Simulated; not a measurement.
# Rb2Al2F8, PBE: a self-consistent calculation at fixed positions

Program: an electronic-structure code (development build), plane waves with its own PAW datasets. The cell is a slab in vacuum. It was generated, and needn't be a real material.

## Input

Lengths are in Å, energies in eV and positions fractional. Keys for the starting density, mixing and convergence are left out.

```yaml
crystal:
  lattice:
    - [5.067613, 0.0, 0.0]
    - [0.533467, -6.284554, 0.0]
    - [0.0, 0.0, 18.3314796]
  atoms:
    - { symbol: Rb, position: [0.976481, 0.482096, 0.53366671] }
    - { symbol: Rb, position: [0.527848, 0.481313, 0.40169224] }
    - { symbol: Al, position: [0.989493, 0.000832, 0.39261606] }
    - { symbol: Al, position: [0.517822, 0.978134, 0.5383127] }
    - { symbol: F, position: [0.224786, 0.990074, 0.60738394] }
    - { symbol: F, position: [0.264538, 0.978009, 0.46311215] }
    - { symbol: F, position: [0.770066, 0.979809, 0.47613672] }
    - { symbol: F, position: [0.739024, 0.983515, 0.60630584] }
    - { symbol: F, position: [0.001306, 0.271315, 0.40056307] }
    - { symbol: F, position: [0.484519, 0.726137, 0.54275525] }
    - { symbol: F, position: [0.997416, 0.721306, 0.39400302] }
    - { symbol: F, position: [0.476707, 0.273584, 0.52858669] }
kpoints:
  mp_grid: { grid: [4, 3, 1], shift: [0.0, 0.0, 0.0] }
magnetization:
  spin_polarized: false
scf:
  occupations: { method: fermi_dirac }
hamiltonian:
  pseudopotentials: { kind: paw }
  xc: pbe
basis:
  ecutwfc: 420
```

## Result

- Free energy: -14086.8852 eV per cell, -1173.9071 eV per atom (its zero depends on the PAW datasets)
- Energy extrapolated to zero smearing: -14086.7993 eV per cell
- Valence electrons: 80
- k-points at the start of the run: 7
- Spin: not polarised

Electrons near each atom are the smooth valence density's integral over a sphere (radii in Å: Rb 1.40, Al 1.40, F 0.96). The spheres may overlap, only waves up to 11 Å⁻¹ are summed, and the values aren't ionic charges.

| Atom | Electrons |
|---|---|
| Rb 1 | 7.46 |
| Rb 2 | 7.47 |
| Al 3 | 3.57 |
| Al 4 | 5.69 |
| F 5 | 6.59 |
| F 6 | 6.78 |
| F 7 | 6.82 |
| F 8 | 6.72 |
| F 9 | 6.75 |
| F 10 | 6.82 |
| F 11 | 6.73 |
| F 12 | 6.74 |

Long-wave Fourier components of the smooth valence density, as its integral over the cell times exp(-iG·r), in electrons:

| h k l | d, Å | Re | Im |
|---|---|---|---|
| 0 0 1 | 18.331 | -70.0 | -3.19 |
| 0 0 2 | 9.166 | 44.7 | 4.16 |
| 0 1 0 | 6.285 | 11.9 | 1.46 |
| 0 0 3 | 6.111 | -15.4 | -2.32 |
| 0 1 1 | 5.945 | -11.3 | 7.67 |
| 0 1 -1 | 5.945 | -9.14 | -9.75 |
| 0 1 2 | 5.183 | 7.92 | -12.0 |
| 0 1 -2 | 5.183 | 4.20 | 12.0 |
| 1 0 0 | 5.050 | 0.81 | 0.81 |
| 1 0 1 | 4.868 | 1.15 | -7.23 |
| 1 0 -1 | 4.868 | 0.56 | 5.91 |
| 0 0 4 | 4.583 | -6.36 | -1.20 |
| 1 0 2 | 4.423 | -5.19 | 11.1 |
| 1 0 -2 | 4.423 | -4.61 | -10.5 |

This state isn't known to be the ground state.
